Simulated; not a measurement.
# FeSi2, a composed functional +U: a self-consistent calculation at fixed positions

Program: an electronic-structure code (development build), plane waves with its own PAW datasets. The cell is a crystal's, with a point defect. It was generated, and needn't be a real material.

## Input

Lengths are in Å, energies in eV and positions fractional. Keys for the starting density, mixing and convergence are left out.

```yaml
crystal:
  lattice:
    - [3.54707, -0.000184, -0.000217]
    - [-1.773695, 3.071326, -0.004809]
    - [-0.000216, -0.00566, 3.547561]
  atoms:
    - { symbol: Fe, position: [0.375669, 0.660905, 0.516248] }
    - { symbol: Si, position: [0.677623, 0.294744, 0.555764] }
    - { symbol: Si, position: [0.990212, 0.005242, 0.000475] }
kpoints:
  mp_grid: { grid: [6, 6, 5], shift: [0.0, 0.0, 0.5] }
magnetization:
  spin_polarized: false
scf:
  occupations: { method: methfessel_paxton, width: 0.0913 }
  lower_state_search: "off"
hamiltonian:
  pseudopotentials: { kind: paw }
  xc: { exchange: b88, correlation: pbe }
  hubbard:
    projectors: all-electron-ortho-atomic
    sites: [{ species: Fe, l: d, u_eff: 5.45 }]
basis:
  ecutwfc: 420
```

## Result

- Free energy: -5758.0893 eV per cell, -1919.3631 eV per atom (its zero depends on the PAW datasets)
- Energy extrapolated to zero smearing: -5758.0893 eV per cell
- Valence electrons: 24
- k-points at the start of the run: 92
- Spin: not polarised

Electrons near each atom are the smooth valence density's integral over a sphere (radii in Å: Fe 1.40, Si 1.40). The spheres may overlap, only waves up to 11 Å⁻¹ are summed, and the values aren't ionic charges.

| Atom | Electrons |
|---|---|
| Fe 1 | 16.77 |
| Si 2 | 4.62 |
| Si 3 | 3.34 |

Eigenvalues of the Hubbard occupation matrices (for one spin):

- Fe 1 3d: 0.46 0.70 0.81 0.82 0.90

Long-wave Fourier components of the smooth valence density, as its integral over the cell times exp(-iG·r), in electrons:

| h k l | d, Å | Re | Im |
|---|---|---|---|
| 0 0 1 | 3.547 | -12.5 | 1.87 |
| 1 -1 0 | 3.072 | -2.32 | 10.8 |
| 1 0 0 | 3.072 | -7.81 | -7.14 |
| 0 1 0 | 3.071 | -5.42 | 8.82 |
| 0 1 -1 | 2.326 | 6.23 | -7.28 |
| 1 0 -1 | 2.324 | 6.75 | 7.24 |
| 1 -1 1 | 2.324 | 1.75 | -9.42 |
| 1 -1 -1 | 2.321 | 3.57 | -8.79 |
| 1 0 1 | 2.320 | 7.92 | 5.72 |
| 0 1 1 | 2.318 | 4.74 | -8.38 |
| 0 0 2 | 1.774 | 7.15 | -1.50 |
| 2 -1 0 | 1.774 | 5.90 | -3.90 |
| 1 -2 0 | 1.773 | 6.53 | -2.31 |
| 1 1 0 | 1.773 | 6.87 | -1.70 |

This state isn't known to be the ground state.
